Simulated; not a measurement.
# Yb4Ga4Mn4, a composed functional: a self-consistent calculation at fixed positions

Program: an electronic-structure code (development build), plane waves with its own PAW datasets. The cell is a known structure type with other elements put in, then strained and with its atoms displaced. It was generated, and needn't be a real material.

## Input

Lengths are in Å, energies in eV and positions fractional. Keys for the starting density, mixing and convergence are left out.

```yaml
crystal:
  lattice:
    - [7.00979, 0.161323, 0.045305]
    - [0.096571, 4.317476, 0.132666]
    - [0.049477, 0.242026, 7.584405]
  atoms:
    - { symbol: Yb, position: [0.967978, 0.243622, 0.709768] }
    - { symbol: Yb, position: [0.498159, 0.649996, 0.202268] }
    - { symbol: Yb, position: [0.514158, 0.275977, 0.788256] }
    - { symbol: Yb, position: [0.010321, 0.682927, 0.345268] }
    - { symbol: Ga, position: [0.279486, 0.305848, 0.385069] }
    - { symbol: Ga, position: [0.229634, 0.68326, 0.876049] }
    - { symbol: Ga, position: [0.780273, 0.282314, 0.11809] }
    - { symbol: Ga, position: [0.749576, 0.78552, 0.655327] }
    - { symbol: Mn, position: [0.156177, 0.258442, 0.097266] }
    - { symbol: Mn, position: [0.301929, 0.70983, 0.607066] }
    - { symbol: Mn, position: [0.677192, 0.181515, 0.447797] }
    - { symbol: Mn, position: [0.839656, 0.79615, 0.94444] }
kpoints:
  mp_grid: { grid: [3, 4, 3], shift: [0.0, 0.0, 0.0] }
magnetization:
  spin_polarized: false
scf:
  occupations: { method: fermi_dirac, width: 0.1005 }
  lower_state_search: "off"
hamiltonian:
  pseudopotentials: { kind: paw }
  xc:
    exchange: { pbe: { weight: 1.0, kappa: 0.659, mu: 0.1975 } }
    correlation: { pbe: { weight: 1.0, beta: 0.0772 } }
basis:
  ecutwfc: 420
```

## Result

- Free energy: -85642.8648 eV per cell, -7136.9054 eV per atom (its zero depends on the PAW datasets)
- Energy extrapolated to zero smearing: -85642.3609 eV per cell
- Valence electrons: 208
- k-points at the start of the run: 19
- Spin: not polarised

Electrons near each atom are the smooth valence density's integral over a sphere (radii in Å: Yb 1.40, Ga 1.40, Mn 1.40). The spheres may overlap, only waves up to 11 Å⁻¹ are summed, and the values aren't ionic charges.

| Atom | Electrons |
|---|---|
| Yb 1 | 22.23 |
| Yb 2 | 22.17 |
| Yb 3 | 22.17 |
| Yb 4 | 22.19 |
| Ga 5 | 12.42 |
| Ga 6 | 12.49 |
| Ga 7 | 12.25 |
| Ga 8 | 12.52 |
| Mn 9 | 14.38 |
| Mn 10 | 14.66 |
| Mn 11 | 14.43 |
| Mn 12 | 14.51 |

Long-wave Fourier components of the smooth valence density, as its integral over the cell times exp(-iG·r), in electrons:

| h k l | d, Å | Re | Im |
|---|---|---|---|
| 0 0 1 | 7.573 | -4.16 | 6.89 |
| 1 0 0 | 7.004 | 5.74 | 4.28 |
| 1 0 1 | 5.170 | -9.16 | 3.06 |
| 1 0 -1 | 5.114 | 4.83 | 1.70 |
| 0 1 0 | 4.308 | -24.8 | -5.27 |
| 0 1 1 | 3.849 | 12.2 | 13.6 |
| 0 0 2 | 3.787 | -31.2 | -0.78 |
| 1 1 0 | 3.745 | 14.3 | 22.5 |
| 0 1 -1 | 3.648 | -17.1 | -16.7 |
| 1 -1 0 | 3.598 | -0.39 | 15.1 |
| 2 0 0 | 3.502 | 6.45 | 4.27 |
| 1 1 1 | 3.440 | -6.95 | -5.02 |
| 1 0 2 | 3.346 | 18.7 | 7.67 |
| 1 0 -2 | 3.316 | 2.18 | -4.15 |

This state isn't known to be the ground state.
